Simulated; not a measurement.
# B8Fe8Ho4, PBE: a self-consistent calculation at fixed positions

Program: an electronic-structure code (development build), plane waves with its own PAW datasets. The cell is strained, with displaced atoms. It was generated, and needn't be a real material.

## Input

Lengths are in Å, energies in eV and positions fractional. Keys for the starting density, mixing and convergence are left out.

```yaml
crystal:
  lattice:
    - [-1.892236, 1.684859, 4.956443]
    - [7.259687, -0.118451, -0.071403]
    - [-0.118451, 7.007391, -0.1446]
  atoms:
    - { symbol: B, position: [0.754904, 0.175992, 0.321992] }
    - { symbol: B, position: [0.748163, 0.691455, 0.317462] }
    - { symbol: B, position: [0.763712, 0.19442, 0.809261] }
    - { symbol: B, position: [0.760496, 0.69465, 0.810852] }
    - { symbol: B, position: [0.267074, 0.30594, 0.189728] }
    - { symbol: B, position: [0.251837, 0.808769, 0.182799] }
    - { symbol: B, position: [0.235273, 0.306756, 0.699223] }
    - { symbol: B, position: [0.258238, 0.826369, 0.680544] }
    - { symbol: Fe, position: [0.496929, 0.121201, 0.621123] }
    - { symbol: Fe, position: [0.493672, 0.620151, 0.622145] }
    - { symbol: Fe, position: [0.48688, 0.105764, 0.122961] }
    - { symbol: Fe, position: [0.516352, 0.63378, 0.135851] }
    - { symbol: Fe, position: [0.505283, 0.374049, 0.867916] }
    - { symbol: Fe, position: [0.484671, 0.870648, 0.896227] }
    - { symbol: Fe, position: [0.496318, 0.369939, 0.369127] }
    - { symbol: Fe, position: [0.494585, 0.865124, 0.369738] }
    - { symbol: Ho, position: [0.99495, 0.00307, 0.004192] }
    - { symbol: Ho, position: [0.005213, 0.499651, 0.01929] }
    - { symbol: Ho, position: [0.992922, 0.987054, 0.48305] }
    - { symbol: Ho, position: [0.010534, 0.495672, 0.490085] }
kpoints:
  mp_grid: { grid: [4, 3, 3], shift: [0.5, 0.5, 0.0] }
magnetization:
  spin_polarized: false
scf:
  occupations: { method: fermi_dirac }
  lower_state_search: "off"
hamiltonian:
  pseudopotentials: { kind: paw }
  xc: pbe
basis:
  ecutwfc: 420
```

## Result

- Free energy: -82362.8197 eV per cell, -4118.1410 eV per atom (its zero depends on the PAW datasets)
- Energy extrapolated to zero smearing: -82361.2254 eV per cell
- Valence electrons: 236
- k-points at the start of the run: 18
- Spin: not polarised

Electrons near each atom are the smooth valence density's integral over a sphere (radii in Å: B 1.15, Fe 1.40, Ho 1.40). The spheres may overlap, only waves up to 11 Å⁻¹ are summed, and the values aren't ionic charges.

| Atom | Electrons |
|---|---|
| B 1 | 2.74 |
| B 2 | 2.88 |
| B 3 | 2.67 |
| B 4 | 2.65 |
| B 5 | 2.83 |
| B 6 | 2.95 |
| B 7 | 2.71 |
| B 8 | 2.75 |
| Fe 9 | 16.12 |
| Fe 10 | 16.04 |
| Fe 11 | 16.19 |
| Fe 12 | 16.21 |
| Fe 13 | 16.03 |
| Fe 14 | 16.16 |
| Fe 15 | 16.12 |
| Fe 16 | 16.30 |
| Ho 17 | 19.04 |
| Ho 18 | 19.01 |
| Ho 19 | 19.04 |
| Ho 20 | 19.01 |

Long-wave Fourier components of the smooth valence density, as its integral over the cell times exp(-iG·r), in electrons:

| h k l | d, Å | Re | Im |
|---|---|---|---|
| 0 1 0 | 6.771 | 1.69 | 2.94 |
| 0 0 1 | 6.689 | 0.34 | -8.57 |
| 1 0 0 | 4.971 | -42.0 | -2.63 |
| 0 1 1 | 4.955 | 6.50 | -0.50 |
| 1 -1 0 | 4.944 | -0.63 | 1.75 |
| 1 0 1 | 4.718 | 0.28 | -1.79 |
| 0 1 -1 | 4.584 | -0.63 | 1.54 |
| 1 -1 1 | 4.527 | 0.29 | 0.30 |
| 1 -1 -1 | 3.587 | -4.23 | -0.52 |
| 1 0 -1 | 3.520 | -0.88 | 2.43 |
| 1 1 0 | 3.458 | -1.33 | -1.72 |
| 1 1 1 | 3.437 | -5.38 | -1.10 |
| 1 -2 0 | 3.431 | 48.7 | -2.73 |
| 0 2 0 | 3.386 | 48.9 | 3.09 |

This state isn't known to be the ground state.
